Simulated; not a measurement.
# Sb2Cl8HgRb2, PBE: a self-consistent calculation at fixed positions

Program: an electronic-structure code (development build), plane waves with its own PAW datasets. The cell is a known structure type with other elements put in, at an estimated volume. It was generated, and needn't be a real material.

## Input

Lengths are in Å, energies in eV and positions fractional. Keys for the starting density, mixing and convergence are left out.

```yaml
crystal:
  lattice:
    - [5.881463, 3.503119, 0.0]
    - [5.881463, -3.503119, 0.0]
    - [3.449312, 0.0, -9.497532]
  atoms:
    - { symbol: Sb, position: [0.1336, 0.1336, 0.6018] }
    - { symbol: Sb, position: [0.8664, 0.8664, 0.3982] }
    - { symbol: Cl, position: [0.9191, 0.9191, 0.691] }
    - { symbol: Cl, position: [0.0809, 0.0809, 0.309] }
    - { symbol: Cl, position: [0.8981, 0.3693, 0.865] }
    - { symbol: Cl, position: [0.6307, 0.1019, 0.135] }
    - { symbol: Cl, position: [0.1019, 0.6307, 0.135] }
    - { symbol: Cl, position: [0.3693, 0.8981, 0.865] }
    - { symbol: Hg, position: [0.0, 0.0, 0.0] }
    - { symbol: Rb, position: [0.3732, 0.3732, 0.8335] }
    - { symbol: Rb, position: [0.6268, 0.6268, 0.1665] }
    - { symbol: Cl, position: [0.3472, 0.3472, 0.499] }
    - { symbol: Cl, position: [0.6528, 0.6528, 0.501] }
kpoints:
  mp_grid: { grid: [3, 3, 2], shift: [0.0, 0.0, 0.0] }
magnetization:
  spin_polarized: false
scf:
  occupations: { method: fermi_dirac, width: 0.0144 }
  lower_state_search: "off"
hamiltonian:
  pseudopotentials: { kind: paw }
  xc: pbe
basis:
  ecutwfc: 420
```

## Result

- Free energy: -41962.5136 eV per cell, -3227.8857 eV per atom (its zero depends on the PAW datasets)
- Energy extrapolated to zero smearing: -41962.5086 eV per cell
- Valence electrons: 124
- k-points at the start of the run: 8
- Spin: not polarised

Electrons near each atom are the smooth valence density's integral over a sphere (radii in Å: Sb 1.40, Cl 1.28, Hg 1.40, Rb 1.40). The spheres may overlap, only waves up to 11 Å⁻¹ are summed, and the values aren't ionic charges.

| Atom | Electrons |
|---|---|
| Sb 1 | 12.96 |
| Sb 2 | 12.96 |
| Cl 3 | 6.25 |
| Cl 4 | 6.25 |
| Cl 5 | 6.27 |
| Cl 6 | 6.27 |
| Cl 7 | 6.27 |
| Cl 8 | 6.27 |
| Hg 9 | 18.82 |
| Rb 10 | 7.45 |
| Rb 11 | 7.45 |
| Cl 12 | 6.23 |
| Cl 13 | 6.23 |

Long-wave Fourier components of the smooth valence density, as its integral over the cell times exp(-iG·r), in electrons:

| h k l | d, Å | Re | Im |
|---|---|---|---|
| 0 0 1 | 9.498 | 4.05 | 0.00 |
| 0 1 0 | 5.918 | 29.3 | 0.00 |
| 1 0 0 | 5.918 | 29.3 | 0.00 |
| 1 1 1 | 5.698 | 30.5 | 0.00 |
| 1 1 0 | 5.528 | 13.6 | 0.00 |
| 0 1 1 | 5.494 | 18.1 | 0.00 |
| 1 0 1 | 5.494 | 18.1 | 0.00 |
| 0 0 2 | 4.749 | 16.8 | 0.00 |
| 0 1 -1 | 4.655 | -11.1 | 0.00 |
| 1 0 -1 | 4.655 | -11.1 | 0.00 |
| 1 1 2 | 4.426 | 2.34 | 0.00 |
| 1 1 -1 | 4.196 | 7.07 | 0.00 |
| 0 1 2 | 4.086 | 7.50 | 0.00 |
| 1 0 2 | 4.086 | 7.50 | 0.00 |

This state isn't known to be the ground state.
